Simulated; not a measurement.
# Li2InAg, PBE: a self-consistent calculation at fixed positions

Program: an electronic-structure code (development build), plane waves with its own PAW datasets. The cell is a crystal's, with a point defect. It was generated, and needn't be a real material.

## Input

Lengths are in Å, energies in eV and positions fractional. Keys for the starting density, mixing and convergence are left out.

```yaml
crystal:
  lattice:
    - [0.023267, 3.331634, 3.349982]
    - [3.359419, 0.018408, 3.35484]
    - [3.366062, 3.343135, 0.011766]
  atoms:
    - { symbol: Li, position: [0.270171, 0.215416, 0.2495] }
    - { symbol: Li, position: [0.76518, 0.738914, 0.756707] }
    - { symbol: In, position: [0.985337, 0.00643, 0.989821] }
    - { symbol: Ag, position: [0.517682, 0.477047, 0.500632] }
kpoints:
  mp_grid: { grid: [5, 5, 5], shift: [0.0, 0.5, 0.5] }
magnetization:
  spin_polarized: false
scf:
  occupations: { method: cold, width: 0.1376 }
  lower_state_search: "off"
hamiltonian:
  pseudopotentials: { kind: paw }
  xc: pbe
basis:
  ecutwfc: 420
```

## Result

- Free energy: -13598.7985 eV per cell, -3399.6996 eV per atom (its zero depends on the PAW datasets)
- Energy extrapolated to zero smearing: -13598.7974 eV per cell
- Valence electrons: 38
- k-points at the start of the run: 63
- Spin: not polarised

Electrons near each atom are the smooth valence density's integral over a sphere (radii in Å: Li 1.40, In 1.40, Ag 1.40). The spheres may overlap, only waves up to 11 Å⁻¹ are summed, and the values aren't ionic charges.

| Atom | Electrons |
|---|---|
| Li 1 | 2.72 |
| Li 2 | 2.72 |
| In 3 | 11.41 |
| Ag 4 | 17.97 |

Long-wave Fourier components of the smooth valence density, as the integral over the cell of the density times exp(-iG·r), in electrons:

| h k l | d, Å | Re | Im |
|---|---|---|---|
| 1 1 1 | 3.879 | -5.99 | 0.62 |
| 0 0 1 | 3.861 | -5.50 | 0.64 |
| 0 1 0 | 3.851 | -5.11 | -2.43 |
| 1 0 0 | 3.844 | -5.59 | 2.47 |
| 0 1 1 | 3.351 | 17.8 | 1.61 |
| 1 1 0 | 3.346 | 17.9 | 0.75 |
| 1 0 1 | 3.328 | 17.7 | 0.24 |
| 1 2 1 | 2.374 | 19.1 | 2.71 |
| 1 1 2 | 2.372 | 19.2 | 1.29 |
| 2 1 1 | 2.362 | 19.1 | 0.06 |
| 1 0 -1 | 2.362 | 19.2 | -1.22 |
| 0 1 -1 | 2.357 | 19.0 | 1.41 |
| 1 -1 0 | 2.351 | 18.7 | -2.59 |
| 1 2 2 | 2.027 | -3.08 | -0.69 |

This state isn't known to be the ground state.
